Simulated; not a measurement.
# Zn2W2O8, r2SCAN with spin-orbit coupling: a self-consistent calculation at fixed positions

Program: an electronic-structure code (development build), plane waves with its own PAW datasets. The cell is strained, with displaced atoms. It was generated, and needn't be a real material.

## Input

Lengths are in Å, energies in eV and positions fractional. Keys for the starting density, mixing and convergence are left out.

```yaml
crystal:
  lattice:
    - [4.79147513, 0.07549089, 0.01333396]
    - [0.09201543, 5.58516871, 0.05093011]
    - [-0.04153239, 0.04298916, 4.91043392]
  atoms:
    - { symbol: Zn, position: [0.51114953, 0.70194329, 0.25371298] }
    - { symbol: Zn, position: [0.50749806, 0.30783382, 0.75178048] }
    - { symbol: W, position: [0.00487936, 0.18586183, 0.24890628] }
    - { symbol: W, position: [0.99790325, 0.78849334, 0.74793168] }
    - { symbol: O, position: [0.24436607, 0.35745743, 0.38606725] }
    - { symbol: O, position: [0.76638056, 0.3624824, 0.12499507] }
    - { symbol: O, position: [0.74827933, 0.64025172, 0.62634375] }
    - { symbol: O, position: [0.21179048, 0.64533329, 0.91802033] }
    - { symbol: O, position: [0.21889997, 0.9020688, 0.47001452] }
    - { symbol: O, position: [0.79702142, 0.88073906, 0.02758744] }
    - { symbol: O, position: [0.81165748, 0.09704021, 0.5020929] }
    - { symbol: O, position: [0.17735347, 0.11864409, 0.98478183] }
kpoints:
  mp_grid: { grid: [4, 3, 4], shift: [0.5, 0.0, 0.0] }
magnetization:
  noncollinear: true
  spin_orbit: true
scf:
  occupations: { method: methfessel_paxton, width: 0.2176 }
hamiltonian:
  pseudopotentials: { kind: paw_fr }
  xc: r2scan
basis:
  ecutwfc: 500
```

## Result

- Free energy: -31935.7117 eV per cell, -2661.3093 eV per atom (its zero depends on the PAW datasets)
- Energy extrapolated to zero smearing: -31935.7117 eV per cell
- Valence electrons: 100
- k-points at the start of the run: 24
- Spin: spinor wavefunctions, with every site's spin moment under 0.01 μB

Electrons near each atom are the smooth valence density's integral over a sphere (radii in Å: Zn 1.40, W 1.40, O 0.95). The spheres may overlap, only waves up to 11 Å⁻¹ are summed, and the values aren't ionic charges.

| Atom | Electrons |
|---|---|
| Zn 1 | 11.15 |
| Zn 2 | 10.86 |
| W 3 | 16.64 |
| W 4 | 15.86 |
| O 5 | 5.97 |
| O 6 | 6.09 |
| O 7 | 6.09 |
| O 8 | 6.25 |
| O 9 | 5.89 |
| O 10 | 5.95 |
| O 11 | 6.10 |
| O 12 | 6.16 |

Long-wave Fourier components of the smooth valence density, as its integral over the cell times exp(-iG·r), in electrons:

| h k l | d, Å | Re | Im |
|---|---|---|---|
| 0 1 0 | 5.582 | 3.54 | 0.88 |
| 0 0 1 | 4.910 | 0.39 | -2.36 |
| 1 0 0 | 4.790 | 9.60 | 1.16 |
| 0 1 1 | 3.720 | -8.89 | -1.68 |
| 1 1 0 | 3.695 | 13.8 | -1.19 |
| 0 1 -1 | 3.655 | 6.29 | 2.77 |
| 1 -1 0 | 3.578 | 16.6 | -0.30 |
| 1 0 -1 | 3.439 | 2.94 | 0.17 |
| 1 0 1 | 3.418 | 1.29 | -0.09 |
| 1 1 1 | 2.962 | -29.4 | 0.33 |
| 1 1 -1 | 2.942 | 28.2 | 1.97 |
| 1 -1 -1 | 2.914 | -29.8 | 0.33 |
| 1 -1 1 | 2.870 | 28.8 | -1.06 |
| 0 2 0 | 2.791 | -23.3 | -0.79 |

This state isn't known to be the ground state.
